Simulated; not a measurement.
# Ho10Ge6, a composed functional: a self-consistent calculation at fixed positions

Program: an electronic-structure code (development build), plane waves with its own PAW datasets. The cell is disordered. It was generated, and needn't be a real material.

## Input

Lengths are in Å, energies in eV and positions fractional. Keys for the starting density, mixing and convergence are left out.

```yaml
crystal:
  lattice:
    - [7.2123, -0.538152, 0.661191]
    - [-1.556937, 8.180221, 1.541092]
    - [0.606681, -0.667553, 6.849548]
  atoms:
    - { symbol: Ho, position: [0.0256, 0.140977, 0.643404] }
    - { symbol: Ho, position: [0.616538, 0.091615, 0.524537] }
    - { symbol: Ho, position: [0.734043, 0.12241, 0.052083] }
    - { symbol: Ho, position: [0.824469, 0.760508, 0.587272] }
    - { symbol: Ge, position: [0.405847, 0.316492, 0.625671] }
    - { symbol: Ge, position: [0.55318, 0.597328, 0.930748] }
    - { symbol: Ge, position: [0.489229, 0.306461, 0.941288] }
    - { symbol: Ge, position: [0.958715, 0.69893, 0.935535] }
    - { symbol: Ge, position: [0.149311, 0.275712, 0.968331] }
    - { symbol: Ge, position: [0.041722, 0.975568, 0.00403] }
    - { symbol: Ho, position: [0.647917, 0.4358, 0.254476] }
    - { symbol: Ho, position: [0.096699, 0.474564, 0.268102] }
    - { symbol: Ho, position: [0.369348, 0.852775, 0.91133] }
    - { symbol: Ho, position: [0.513427, 0.767767, 0.309159] }
    - { symbol: Ho, position: [0.200745, 0.551745, 0.687426] }
    - { symbol: Ho, position: [0.289824, 0.068871, 0.262791] }
kpoints:
  mp_grid: { grid: [3, 3, 3], shift: [0.0, 0.5, 0.5] }
magnetization:
  spin_polarized: false
scf:
  occupations: { method: fermi_dirac }
  lower_state_search: "off"
hamiltonian:
  pseudopotentials: { kind: paw }
  xc: { exchange: { rpw86: 0.26, pbe: 0.74 }, correlation: lda }
basis:
  ecutwfc: 420
```

## Result

- Free energy: -140151.0996 eV per cell, -8759.4437 eV per atom (its zero depends on the PAW datasets)
- Energy extrapolated to zero smearing: -140148.0836 eV per cell
- Valence electrons: 294
- k-points at the start of the run: 14
- Spin: not polarised

Electrons near each atom are the smooth valence density's integral over a sphere (radii in Å: Ho 1.40, Ge 1.40). The spheres may overlap, only waves up to 11 Å⁻¹ are summed, and the values aren't ionic charges.

| Atom | Electrons |
|---|---|
| Ho 1 | 19.20 |
| Ho 2 | 19.17 |
| Ho 3 | 19.19 |
| Ho 4 | 19.04 |
| Ge 5 | 13.26 |
| Ge 6 | 13.15 |
| Ge 7 | 13.38 |
| Ge 8 | 13.09 |
| Ge 9 | 13.34 |
| Ge 10 | 13.31 |
| Ho 11 | 19.18 |
| Ho 12 | 19.01 |
| Ho 13 | 19.16 |
| Ho 14 | 19.15 |
| Ho 15 | 19.14 |
| Ho 16 | 19.16 |

Long-wave Fourier components of the smooth valence density, as its integral over the cell times exp(-iG·r), in electrons:

| h k l | d, Å | Re | Im |
|---|---|---|---|
| 0 1 0 | 8.166 | 6.02 | -12.9 |
| 1 0 0 | 6.900 | -18.5 | -13.2 |
| 0 0 1 | 6.741 | 21.0 | 1.29 |
| 1 -1 0 | 6.095 | 10.6 | 8.35 |
| 0 1 1 | 5.535 | -5.18 | 2.21 |
| 1 0 1 | 5.418 | 14.8 | 9.60 |
| 0 1 -1 | 4.916 | 9.80 | -1.66 |
| 1 -1 1 | 4.748 | -12.2 | 8.80 |
| 1 1 0 | 4.710 | -8.43 | 9.53 |
| 1 0 -1 | 4.387 | -10.1 | -31.3 |
| 1 -1 -1 | 4.323 | 11.2 | -33.9 |
| 1 1 1 | 4.312 | -5.27 | -10.8 |
| 0 2 0 | 4.083 | -3.72 | -25.6 |
| 1 -2 0 | 3.990 | -1.91 | 4.79 |

This state isn't known to be the ground state.
